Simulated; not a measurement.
# Na2As4In2K4, a composed functional: a self-consistent calculation at fixed positions

Program: an electronic-structure code (development build), plane waves with its own PAW datasets. The cell is strained, with displaced atoms. It was generated, and needn't be a real material.

## Input

Lengths are in Å, energies in eV and positions fractional. Keys for the starting density, mixing and convergence are left out.

```yaml
crystal:
  lattice:
    - [-0.059662, -0.004234, 6.947899]
    - [6.922622, -0.006905, -0.059557]
    - [3.483347, 7.820816, -3.5085]
  atoms:
    - { symbol: Na, position: [0.254975, 0.998622, 8.4e-05] }
    - { symbol: Na, position: [0.766209, 0.002488, 0.005276] }
    - { symbol: As, position: [0.596651, 0.624186, 0.197001] }
    - { symbol: As, position: [0.400622, 0.385844, 0.795471] }
    - { symbol: As, position: [0.900175, 0.824192, 0.795077] }
    - { symbol: As, position: [0.103167, 0.184465, 0.20077] }
    - { symbol: In, position: [0.736081, 0.506456, 0.99323] }
    - { symbol: In, position: [0.238465, 0.504702, 0.993431] }
    - { symbol: K, position: [0.830647, 0.409628, 0.648195] }
    - { symbol: K, position: [0.165492, 0.590694, 0.349146] }
    - { symbol: K, position: [0.670972, 0.071271, 0.347849] }
    - { symbol: K, position: [0.32889, 0.933773, 0.647316] }
kpoints:
  mp_grid: { grid: [3, 3, 3], shift: [0.5, 0.5, 0.0] }
magnetization:
  spin_polarized: false
scf:
  occupations: { method: fermi_dirac, width: 0.0432 }
  lower_state_search: "off"
hamiltonian:
  pseudopotentials: { kind: paw }
  xc: { exchange: rpbe, correlation: lyp }
basis:
  ecutwfc: 420
```

## Result

- Free energy: -39813.2635 eV per cell, -3317.7720 eV per atom (its zero depends on the PAW datasets)
- Energy extrapolated to zero smearing: -39813.2635 eV per cell
- Valence electrons: 140
- k-points at the start of the run: 14
- Spin: not polarised

Electrons near each atom are the smooth valence density's integral over a sphere (radii in Å: Na 1.40, As 1.40, In 1.40, K 1.40). The spheres may overlap, only waves up to 11 Å⁻¹ are summed, and the values aren't ionic charges.

| Atom | Electrons |
|---|---|
| Na 1 | 8.30 |
| Na 2 | 8.30 |
| As 3 | 14.00 |
| As 4 | 14.01 |
| As 5 | 14.01 |
| As 6 | 14.00 |
| In 7 | 11.42 |
| In 8 | 11.42 |
| K 9 | 7.83 |
| K 10 | 7.82 |
| K 11 | 7.83 |
| K 12 | 7.83 |

Long-wave Fourier components of the smooth valence density, as the integral over the cell of the density times exp(-iG·r), in electrons:

| h k l | d, Å | Re | Im |
|---|---|---|---|
| 0 0 1 | 7.822 | 38.5 | 0.78 |
| 1 0 -1 | 6.352 | -0.03 | -0.09 |
| 1 0 0 | 6.346 | 0.35 | -0.39 |
| 0 1 0 | 6.335 | -13.5 | 0.84 |
| 0 1 1 | 6.325 | -13.9 | -0.18 |
| 1 -1 -1 | 4.946 | 1.68 | 0.08 |
| 1 1 0 | 4.862 | 0.76 | 0.03 |
| 1 -1 0 | 4.181 | 24.7 | 1.02 |
| 1 -1 -2 | 4.179 | -26.3 | 0.23 |
| 1 0 -2 | 4.173 | -0.14 | -0.33 |
| 0 1 -1 | 4.169 | -2.54 | 1.91 |
| 1 0 1 | 4.168 | -0.20 | 0.07 |
| 0 1 2 | 4.161 | -2.28 | -1.10 |
| 1 1 -1 | 4.133 | 25.6 | -1.97 |

This state isn't known to be the ground state.
